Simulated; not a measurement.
# Rb2H2, PBE: a self-consistent calculation at fixed positions

Program: an electronic-structure code (development build), plane waves with its own PAW datasets. The cell is strained, with displaced atoms. It was generated, and needn't be a real material.

## Input

Lengths are in Å, energies in eV and positions fractional. Keys for the starting density, mixing and convergence are left out.

```yaml
crystal:
  lattice:
    - [-3.076486, 0.142421, 3.159545]
    - [2.997726, 0.005877, 3.080786]
    - [-0.136544, 6.130226, 0.148299]
  atoms:
    - { symbol: Rb, position: [0.003636, 0.984798, 0.999594] }
    - { symbol: Rb, position: [0.503583, 0.502728, 0.5143] }
    - { symbol: H, position: [0.998749, 0.991331, 0.504328] }
    - { symbol: H, position: [0.492526, 0.500803, 0.994406] }
kpoints:
  mp_grid: { grid: [4, 4, 3], shift: [0.5, 0.0, 0.0] }
magnetization:
  spin_polarized: false
scf:
  occupations: { method: fermi_dirac }
  lower_state_search: "off"
hamiltonian:
  pseudopotentials: { kind: paw }
  xc: pbe
basis:
  ecutwfc: 420
```

## Result

- Free energy: -6567.0504 eV per cell, -1641.7626 eV per atom (its zero depends on the PAW datasets)
- Energy extrapolated to zero smearing: -6567.0504 eV per cell
- Valence electrons: 20
- k-points at the start of the run: 24
- Spin: not polarised

Electrons near each atom are the smooth valence density's integral over a sphere (radii in Å: Rb 1.40, H 0.66). The spheres may overlap, only waves up to 11 Å⁻¹ are summed, and the values aren't ionic charges.

| Atom | Electrons |
|---|---|
| Rb 1 | 7.45 |
| Rb 2 | 7.45 |
| H 3 | 0.59 |
| H 4 | 0.59 |

Long-wave Fourier components of the smooth valence density, as its integral over the cell times exp(-iG·r), in electrons:

| h k l | d, Å | Re | Im |
|---|---|---|---|
| 0 0 1 | 6.120 | 0.03 | 0.73 |
| 1 0 0 | 4.401 | 0.00 | -0.04 |
| 0 1 0 | 4.297 | -0.03 | 0.72 |
| 1 0 1 | 3.689 | 8.39 | -0.75 |
| 0 1 1 | 3.519 | 8.02 | -0.10 |
| 0 1 -1 | 3.514 | 8.03 | 0.78 |
| 1 0 -1 | 3.468 | 7.95 | 0.16 |
| 1 1 0 | 3.117 | 10.6 | 0.24 |
| 0 0 2 | 3.060 | 10.3 | -0.73 |
| 1 -1 0 | 3.034 | 10.2 | -0.52 |
| 1 1 1 | 2.832 | 0.02 | 0.82 |
| 1 -1 1 | 2.767 | -0.01 | 0.05 |
| 1 -1 -1 | 2.672 | -0.01 | -0.70 |
| 1 0 2 | 2.593 | 0.07 | 0.50 |

This state isn't known to be the ground state.
